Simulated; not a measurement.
# La4S7Cu4, a composed functional: a self-consistent calculation at fixed positions

Program: an electronic-structure code (development build), plane waves with its own PAW datasets. The cell is a crystal's, with a point defect. It was generated, and needn't be a real material.

## Input

Lengths are in Å, energies in eV and positions fractional. Keys for the starting density, mixing and convergence are left out.

```yaml
crystal:
  lattice:
    - [6.643998, -0.035928, 0.019556]
    - [-0.039683, 7.343425, 0.024731]
    - [-1.0357, 0.028868, 6.901501]
  atoms:
    - { symbol: La, position: [0.811256, 0.049019, 0.186338] }
    - { symbol: La, position: [0.19696, 0.56033, 0.297934] }
    - { symbol: La, position: [0.185394, 0.944844, 0.802702] }
    - { symbol: La, position: [0.798642, 0.449642, 0.691926] }
    - { symbol: S, position: [0.411032, 0.621239, 0.712139] }
    - { symbol: S, position: [0.587585, 0.109175, 0.779039] }
    - { symbol: S, position: [0.587263, 0.378862, 0.27656] }
    - { symbol: S, position: [0.417053, 0.886844, 0.214482] }
    - { symbol: Cu, position: [0.407513, 0.149654, 0.432388] }
    - { symbol: Cu, position: [0.588449, 0.653351, 0.073329] }
    - { symbol: Cu, position: [0.589343, 0.851508, 0.567831] }
    - { symbol: Cu, position: [0.413229, 0.343915, 0.932438] }
    - { symbol: S, position: [0.09704, 0.229503, 0.506412] }
    - { symbol: S, position: [0.920049, 0.72863, 0.99753] }
    - { symbol: S, position: [0.093373, 0.269678, 0.99333] }
kpoints:
  mp_grid: { grid: [3, 3, 3], shift: [0.5, 0.5, 0.0] }
magnetization:
  spin_polarized: false
scf:
  occupations: { method: fermi_dirac }
  lower_state_search: "off"
hamiltonian:
  pseudopotentials: { kind: paw }
  xc: { exchange: { rpw86: 0.56, b88: 0.44 }, correlation: pbe }
total_charge: 1
basis:
  ecutwfc: 420
```

## Result

- Free energy: -58160.7376 eV per cell, -3877.3825 eV per atom (its zero depends on the PAW datasets)
- Energy extrapolated to zero smearing: -58160.6756 eV per cell
- Valence electrons: 161
- k-points at the start of the run: 14
- Spin: not polarised

Electrons near each atom are the smooth valence density's integral over a sphere (radii in Å: La 1.40, S 1.32, Cu 1.40). The spheres may overlap, only waves up to 11 Å⁻¹ are summed, and the values aren't ionic charges.

| Atom | Electrons |
|---|---|
| La 1 | 8.11 |
| La 2 | 8.12 |
| La 3 | 8.13 |
| La 4 | 8.09 |
| S 5 | 5.37 |
| S 6 | 5.38 |
| S 7 | 5.38 |
| S 8 | 5.39 |
| Cu 9 | 18.56 |
| Cu 10 | 18.49 |
| Cu 11 | 18.42 |
| Cu 12 | 18.52 |
| S 13 | 5.40 |
| S 14 | 5.44 |
| S 15 | 5.42 |

Long-wave Fourier components of the smooth valence density, as its integral over the cell times exp(-iG·r), in electrons:

| h k l | d, Å | Re | Im |
|---|---|---|---|
| 0 1 0 | 7.343 | 0.96 | -4.66 |
| 0 0 1 | 6.904 | 5.54 | -0.04 |
| 1 0 0 | 6.573 | -53.0 | -3.23 |
| 1 0 -1 | 5.149 | 4.75 | 1.85 |
| 0 1 1 | 5.047 | -24.5 | 4.90 |
| 0 1 -1 | 5.013 | -26.4 | 3.41 |
| 1 -1 0 | 4.921 | 21.3 | 2.74 |
| 1 1 0 | 4.874 | -22.3 | -3.74 |
| 1 0 1 | 4.449 | 4.05 | 3.22 |
| 1 -1 -1 | 4.241 | 23.6 | -2.87 |
| 1 1 -1 | 4.191 | 21.2 | 5.08 |
| 1 -1 1 | 3.808 | 34.2 | -3.15 |
| 1 1 1 | 3.801 | 30.4 | 4.32 |
| 0 2 0 | 3.671 | -13.1 | -1.25 |

This state isn't known to be the ground state.
